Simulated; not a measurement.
# Ga7P8, r2SCAN: a self-consistent calculation at fixed positions

Program: an electronic-structure code (development build), plane waves with its own PAW datasets. The cell is a crystal's, with a point defect. It was generated, and needn't be a real material.

## Input

Lengths are in Å, energies in eV and positions fractional. Keys for the starting density, mixing and convergence are left out.

```yaml
crystal:
  lattice:
    - [0.0, 5.47089694, 5.47089694]
    - [5.47089694, 0.0, 5.47089694]
    - [5.47089694, 5.47089694, 0.0]
  atoms:
    - { symbol: Ga, position: [0.0, 0.0, 0.5] }
    - { symbol: Ga, position: [0.0, 0.5, 0.0] }
    - { symbol: Ga, position: [0.0, 0.5, 0.5] }
    - { symbol: Ga, position: [0.5, 0.0, 0.0] }
    - { symbol: Ga, position: [0.5, 0.0, 0.5] }
    - { symbol: Ga, position: [0.5, 0.5, 0.0] }
    - { symbol: Ga, position: [0.5, 0.5, 0.5] }
    - { symbol: P, position: [0.125, 0.125, 0.125], spin: 0.5 }
    - { symbol: P, position: [0.125, 0.125, 0.625], spin: 0.5 }
    - { symbol: P, position: [0.125, 0.625, 0.125], spin: 0.5 }
    - { symbol: P, position: [0.125, 0.625, 0.625] }
    - { symbol: P, position: [0.625, 0.125, 0.125], spin: 0.5 }
    - { symbol: P, position: [0.625, 0.125, 0.625] }
    - { symbol: P, position: [0.625, 0.625, 0.125] }
    - { symbol: P, position: [0.625, 0.625, 0.625] }
kpoints:
  mp_grid: { grid: [3, 3, 3], shift: [0.0, 0.0, 0.0] }
magnetization:
  spin_polarized: true
scf:
  occupations: { method: fermi_dirac }
hamiltonian:
  pseudopotentials: { kind: paw }
  xc: r2scan
basis:
  ecutwfc: 500
total_charge: -1
```

## Result

- Free energy: -32603.0107 eV per cell, -2173.5340 eV per atom (its zero depends on the PAW datasets)
- Energy extrapolated to zero smearing: -32602.9607 eV per cell
- Valence electrons: 132
- k-points at the start of the run: 4
- Spin: collinear
- Total spin moment of the cell: about 1.4 μB

Electrons near each atom are the smooth valence density's integral over a sphere (radii in Å: Ga 1.40, P 1.39). The spheres may overlap, only waves up to 11 Å⁻¹ are summed, and the values aren't ionic charges. The spin moments are the program's own, from other spheres that don't overlap.

| Atom | Electrons | Spin moment, μB |
|---|---|---|
| Ga 1 | 12.34 | 0.00 |
| Ga 2 | 12.34 | 0.00 |
| Ga 3 | 12.34 | 0.00 |
| Ga 4 | 12.34 | 0.00 |
| Ga 5 | 12.34 | 0.00 |
| Ga 6 | 12.34 | 0.00 |
| Ga 7 | 12.32 | 0.00 |
| P 8 | 4.49 | 0.20 |
| P 9 | 4.49 | 0.20 |
| P 10 | 4.49 | 0.20 |
| P 11 | 4.69 | 0.00 |
| P 12 | 4.49 | 0.20 |
| P 13 | 4.69 | 0.00 |
| P 14 | 4.69 | 0.00 |
| P 15 | 4.69 | 0.00 |

Long-wave Fourier components of the smooth valence density, as its integral over the cell times exp(-iG·r), in electrons:

| h k l | d, Å | Re | Im |
|---|---|---|---|
| 0 0 1 | 6.317 | -11.6 | -0.08 |
| 0 1 0 | 6.317 | -11.6 | -0.08 |
| 1 0 0 | 6.317 | -11.6 | -0.08 |
| 1 1 1 | 6.317 | -11.6 | 0.08 |
| 0 1 1 | 5.471 | -11.3 | 0.00 |
| 1 0 1 | 5.471 | -11.3 | 0.00 |
| 1 1 0 | 5.471 | -11.3 | 0.00 |
| 0 1 -1 | 3.869 | -10.1 | 0.00 |
| 1 0 -1 | 3.869 | -10.1 | 0.00 |
| 1 1 2 | 3.869 | -10.1 | 0.00 |
| 1 -1 0 | 3.869 | -10.1 | 0.00 |
| 1 2 1 | 3.869 | -10.1 | 0.00 |
| 2 1 1 | 3.869 | -10.1 | 0.00 |
| 1 1 -1 | 3.299 | -9.45 | -0.10 |

This state isn't known to be the ground state.
